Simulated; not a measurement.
# Mo4Te4Yb4Si, PBE: a self-consistent calculation at fixed positions

Program: an electronic-structure code (development build), plane waves with its own PAW datasets. The cell is a crystal's, with a point defect. It was generated, and needn't be a real material.

## Input

Lengths are in Å, energies in eV and positions fractional. Keys for the starting density, mixing and convergence are left out.

```yaml
crystal:
  lattice:
    - [5.663781, -0.020828, 0.017525]
    - [-0.040137, 10.955566, 0.009086]
    - [0.029558, 0.007952, 9.535247]
  atoms:
    - { symbol: Mo, position: [0.983279, 0.00142, 0.522874] }
    - { symbol: Mo, position: [0.025244, 0.513525, 0.542826] }
    - { symbol: Mo, position: [0.491117, 0.239389, 0.469144] }
    - { symbol: Mo, position: [0.502967, 0.751607, 0.454493] }
    - { symbol: Te, position: [0.991706, 0.995193, 0.013661] }
    - { symbol: Te, position: [0.005249, 0.518155, 0.009379] }
    - { symbol: Te, position: [0.48029, 0.258993, 0.987933] }
    - { symbol: Te, position: [0.500667, 0.757645, 0.989667] }
    - { symbol: Yb, position: [0.975813, 0.248369, 0.261202] }
    - { symbol: Yb, position: [0.981085, 0.739825, 0.274405] }
    - { symbol: Yb, position: [0.502974, 0.988971, 0.7295] }
    - { symbol: Yb, position: [0.473258, 0.493152, 0.739379] }
    - { symbol: Si, position: [0.127599, 0.767134, 0.789954] }
kpoints:
  mp_grid: { grid: [3, 2, 2], shift: [0.5, 0.5, 0.0] }
magnetization:
  spin_polarized: false
scf:
  occupations: { method: methfessel_paxton, width: 0.1249 }
hamiltonian:
  pseudopotentials: { kind: paw }
  xc: pbe
basis:
  ecutwfc: 420
```

## Result

- Free energy: -103536.3257 eV per cell, -7964.3327 eV per atom (its zero depends on the PAW datasets)
- Energy extrapolated to zero smearing: -103536.3270 eV per cell
- Valence electrons: 220
- k-points at the start of the run: 6
- Spin: not polarised

Electrons near each atom are the smooth valence density's integral over a sphere (radii in Å: Mo 1.40, Te 1.40, Yb 1.40, Si 1.40). The spheres may overlap, only waves up to 11 Å⁻¹ are summed, and the values aren't ionic charges.

| Atom | Electrons |
|---|---|
| Mo 1 | 12.03 |
| Mo 2 | 12.06 |
| Mo 3 | 12.04 |
| Mo 4 | 12.06 |
| Te 5 | 13.90 |
| Te 6 | 13.91 |
| Te 7 | 13.90 |
| Te 8 | 13.93 |
| Yb 9 | 21.83 |
| Yb 10 | 21.87 |
| Yb 11 | 21.85 |
| Yb 12 | 21.85 |
| Si 13 | 2.65 |

Long-wave Fourier components of the smooth valence density, as its integral over the cell times exp(-iG·r), in electrons:

| h k l | d, Å | Re | Im |
|---|---|---|---|
| 0 1 0 | 10.955 | 0.16 | 7.37 |
| 0 0 1 | 9.535 | 0.45 | 2.57 |
| 0 1 1 | 7.199 | -5.13 | -0.64 |
| 0 1 -1 | 7.186 | 0.25 | 0.96 |
| 1 0 0 | 5.664 | 1.66 | -1.85 |
| 0 2 0 | 5.478 | -2.90 | -0.76 |
| 1 -1 0 | 5.046 | -1.70 | 3.79 |
| 1 1 0 | 5.016 | -1.71 | 11.4 |
| 1 0 1 | 4.883 | 10.4 | -72.8 |
| 1 0 -1 | 4.856 | -10.5 | 70.4 |
| 0 0 2 | 4.768 | 8.85 | 3.39 |
| 0 2 1 | 4.753 | -8.09 | 86.2 |
| 0 2 -1 | 4.746 | 7.68 | -78.6 |
| 1 -1 1 | 4.469 | 0.35 | -2.56 |

This state isn't known to be the ground state.
